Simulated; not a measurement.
# Sb4As2S4, PBE: a self-consistent calculation at fixed positions

Program: an electronic-structure code (development build), plane waves with its own PAW datasets. The cell is strained, with displaced atoms. It was generated, and needn't be a real material.

## Input

Lengths are in Å, energies in eV and positions fractional. Keys for the starting density, mixing and convergence are left out.

```yaml
crystal:
  lattice:
    - [0.020329, 3.8677, -0.039038]
    - [5.386362, -1.90625, -0.024105]
    - [0.0545, 2.044999, -11.363604]
  atoms:
    - { symbol: Sb, position: [0.977598, 0.748157, 0.826404] }
    - { symbol: Sb, position: [0.05813, 0.24652, 0.191065] }
    - { symbol: Sb, position: [0.806881, 0.23117, 0.597646] }
    - { symbol: Sb, position: [0.13181, 0.772027, 0.399522] }
    - { symbol: As, position: [0.380748, 0.777715, 0.984335] }
    - { symbol: As, position: [0.612107, 0.222652, 0.020546] }
    - { symbol: S, position: [0.192063, 0.163395, 0.771465] }
    - { symbol: S, position: [0.853403, 0.834812, 0.233952] }
    - { symbol: S, position: [0.596484, 0.791602, 0.590573] }
    - { symbol: S, position: [0.416697, 0.230107, 0.416072] }
kpoints:
  mp_grid: { grid: [5, 4, 2], shift: [0.5, 0.5, 0.5] }
magnetization:
  spin_polarized: false
scf:
  occupations: { method: fermi_dirac }
  lower_state_search: "off"
hamiltonian:
  pseudopotentials: { kind: paw }
  xc: pbe
basis:
  ecutwfc: 420
```

## Result

- Free energy: -39259.0551 eV per cell, -3925.9055 eV per atom (its zero depends on the PAW datasets)
- Energy extrapolated to zero smearing: -39259.0487 eV per cell
- Valence electrons: 114
- k-points at the start of the run: 20
- Spin: not polarised

Electrons near each atom are the smooth valence density's integral over a sphere (radii in Å: Sb 1.40, As 1.40, S 1.32). The spheres may overlap, only waves up to 11 Å⁻¹ are summed, and the values aren't ionic charges.

| Atom | Electrons |
|---|---|
| Sb 1 | 13.18 |
| Sb 2 | 13.17 |
| Sb 3 | 12.96 |
| Sb 4 | 12.96 |
| As 5 | 14.05 |
| As 6 | 13.97 |
| S 7 | 5.36 |
| S 8 | 5.47 |
| S 9 | 5.33 |
| S 10 | 5.29 |

Long-wave Fourier components of the smooth valence density, as its integral over the cell times exp(-iG·r), in electrons:

| h k l | d, Å | Re | Im |
|---|---|---|---|
| 0 0 1 | 11.342 | 9.07 | -1.09 |
| 0 0 2 | 5.671 | 12.3 | 1.28 |
| 0 1 0 | 5.396 | 14.2 | -0.15 |
| 0 1 1 | 4.895 | -6.83 | 1.21 |
| 0 1 -1 | 4.851 | 8.72 | 1.61 |
| 0 1 2 | 3.932 | -31.3 | 0.67 |
| 0 1 -2 | 3.886 | 34.4 | 1.68 |
| 0 0 3 | 3.781 | 5.94 | 2.51 |
| 1 0 1 | 3.619 | -20.5 | -5.54 |
| 1 0 0 | 3.593 | 10.6 | -0.82 |
| 1 -1 1 | 3.591 | 1.60 | -2.86 |
| 1 -1 0 | 3.575 | -18.6 | -5.09 |
| 1 0 2 | 3.318 | -10.7 | 7.60 |
| 1 -1 2 | 3.290 | -2.36 | 0.07 |

This state isn't known to be the ground state.
